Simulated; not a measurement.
# V4N4, r2SCAN: a self-consistent calculation at fixed positions

Program: an electronic-structure code (development build), plane waves with its own PAW datasets. The cell is strained, with displaced atoms. It was generated, and needn't be a real material.

## Input

Lengths are in Å, energies in eV and positions fractional. Keys for the starting density, mixing and convergence are left out.

```yaml
crystal:
  lattice:
    - [-2.122128, 4.212935, 2.107975]
    - [2.1486, -2.102045, 4.233577]
    - [2.109066, 2.092451, 0.01497]
  atoms:
    - { symbol: V, position: [0.262628, 0.364361, 0.896051], spin: 2.0 }
    - { symbol: V, position: [0.234896, 0.872114, 0.412749], spin: 2.0 }
    - { symbol: V, position: [0.758757, 0.132568, 0.595134], spin: 2.0 }
    - { symbol: V, position: [0.722009, 0.63551, 0.096071], spin: 2.0 }
    - { symbol: "N", position: [0.012158, 0.993971, 0.984206] }
    - { symbol: "N", position: [0.014667, 0.488205, 0.524164] }
    - { symbol: "N", position: [0.517861, 0.744615, 0.781131] }
    - { symbol: "N", position: [0.492083, 0.208485, 0.274041] }
kpoints:
  mp_grid: { grid: [4, 4, 6], shift: [0.0, 0.0, 0.0] }
magnetization:
  spin_polarized: true
scf:
  occupations: { method: cold, width: 0.1747 }
hamiltonian:
  pseudopotentials: { kind: paw }
  xc: r2scan
basis:
  ecutwfc: 500
```

## Result

- Free energy: -13216.2854 eV per cell, -1652.0357 eV per atom (its zero depends on the PAW datasets)
- Energy extrapolated to zero smearing: -13216.2884 eV per cell
- Valence electrons: 72
- k-points at the start of the run: 52
- Spin: collinear
- Total spin moment of the cell: about 0.0 μB

Electrons near each atom are the smooth valence density's integral over a sphere (radii in Å: V 1.40, N 1.02). The spheres may overlap, only waves up to 11 Å⁻¹ are summed, and the values aren't ionic charges. The spin moments are the program's own, from other spheres that don't overlap.

| Atom | Electrons | Spin moment, μB |
|---|---|---|
| V 1 | 12.74 | -1.25 |
| V 2 | 12.93 | 1.03 |
| V 3 | 12.79 | 1.21 |
| V 4 | 12.99 | -0.89 |
| N 5 | 5.08 | -0.04 |
| N 6 | 5.00 | -0.02 |
| N 7 | 5.15 | 0.04 |
| N 8 | 5.08 | -0.02 |

Long-wave Fourier components of the smooth valence density, as the integral over the cell of the density times exp(-iG·r), in electrons:

| h k l | d, Å | Re | Im |
|---|---|---|---|
| 0 1 0 | 5.108 | 1.53 | -0.26 |
| 1 0 0 | 4.873 | -1.09 | -0.57 |
| 1 -1 0 | 3.890 | 2.74 | 0.58 |
| 1 1 0 | 3.248 | 0.65 | -0.73 |
| 0 0 1 | 2.842 | -0.36 | 1.48 |
| 1 0 1 | 2.841 | -2.61 | 1.63 |
| 0 2 0 | 2.554 | -2.57 | -0.98 |
| 0 1 1 | 2.554 | -3.97 | 0.38 |
| 1 -1 1 | 2.526 | 7.77 | 1.49 |
| 1 -2 0 | 2.449 | -16.9 | -4.36 |
| 1 1 1 | 2.442 | -16.6 | -1.38 |
| 2 0 0 | 2.437 | -16.3 | -3.23 |
| 0 1 -1 | 2.419 | -16.4 | 2.48 |
| 2 -1 0 | 2.370 | -4.92 | 0.20 |

This state isn't known to be the ground state.
